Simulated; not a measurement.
# Ca4Sn6Pt2, a composed functional: a self-consistent calculation at fixed positions

Program: an electronic-structure code (development build), plane waves with its own PAW datasets. The cell is a known structure type with other elements put in, then strained and with its atoms displaced. It was generated, and needn't be a real material.

## Input

Lengths are in Å, energies in eV and positions fractional. Keys for the starting density, mixing and convergence are left out.

```yaml
crystal:
  lattice:
    - [-4.403243, 7.539715, 0.140376]
    - [4.321845, 0.037306, 4.698725]
    - [4.378091, 7.525182, 0.008002]
  atoms:
    - { symbol: Ca, position: [0.274622, 0.518696, 0.749182] }
    - { symbol: Ca, position: [0.767861, 0.534471, 0.226124] }
    - { symbol: Ca, position: [0.253786, 0.418837, 0.246374] }
    - { symbol: Ca, position: [0.730108, 0.478179, 0.763971] }
    - { symbol: Sn, position: [0.794386, 0.951562, 0.339332] }
    - { symbol: Sn, position: [0.150083, 0.991611, 0.702472] }
    - { symbol: Sn, position: [0.681489, 0.987604, 0.128141] }
    - { symbol: Sn, position: [0.299319, 0.976828, 0.838687] }
    - { symbol: Sn, position: [0.160418, 0.984866, 0.209514] }
    - { symbol: Sn, position: [0.829567, 0.981251, 0.840443] }
    - { symbol: Pt, position: [0.626311, 0.98839, 0.691485] }
    - { symbol: Pt, position: [0.325475, 0.986053, 0.323818] }
kpoints:
  mp_grid: { grid: [3, 4, 3], shift: [0.5, 0.5, 0.0] }
magnetization:
  spin_polarized: false
scf:
  occupations: { method: fermi_dirac, width: 0.0705 }
  lower_state_search: "off"
hamiltonian:
  pseudopotentials: { kind: paw }
  xc: { exchange: r2scan, correlation: pbesol }
basis:
  ecutwfc: 500
```

## Result

- Free energy: -68685.4632 eV per cell, -5723.7886 eV per atom (its zero depends on the PAW datasets)
- Energy extrapolated to zero smearing: -68685.4327 eV per cell
- Valence electrons: 160
- k-points at the start of the run: 18
- Spin: not polarised

Electrons near each atom are the smooth valence density's integral over a sphere (radii in Å: Ca 1.40, Sn 1.40, Pt 1.40). The spheres may overlap, only waves up to 11 Å⁻¹ are summed, and the values aren't ionic charges.

| Atom | Electrons |
|---|---|
| Ca 1 | 8.36 |
| Ca 2 | 8.40 |
| Ca 3 | 8.39 |
| Ca 4 | 8.31 |
| Sn 5 | 12.54 |
| Sn 6 | 12.95 |
| Sn 7 | 12.86 |
| Sn 8 | 12.90 |
| Sn 9 | 12.99 |
| Sn 10 | 12.92 |
| Pt 11 | 17.06 |
| Pt 12 | 17.39 |

Long-wave Fourier components of the smooth valence density, as its integral over the cell times exp(-iG·r), in electrons:

| h k l | d, Å | Re | Im |
|---|---|---|---|
| 1 0 1 | 7.531 | -2.71 | 1.59 |
| 1 0 0 | 6.042 | -6.19 | -1.12 |
| 0 0 1 | 5.975 | 3.45 | 1.98 |
| 0 1 1 | 5.884 | -0.90 | 0.70 |
| 1 -1 0 | 5.839 | 2.52 | -2.92 |
| 0 1 0 | 4.763 | 65.9 | 8.86 |
| 1 -1 -1 | 4.389 | 8.56 | 8.20 |
| 1 1 1 | 4.061 | -1.47 | 11.6 |
| 2 0 1 | 4.015 | 5.66 | 9.00 |
| 1 -1 1 | 3.991 | -5.20 | -4.16 |
| 1 1 2 | 3.962 | 8.57 | 14.0 |
| 1 0 2 | 3.956 | 9.52 | 14.0 |
| 2 -1 1 | 3.921 | 5.62 | 8.04 |
| 2 -1 0 | 3.797 | -15.9 | -7.32 |

This state isn't known to be the ground state.
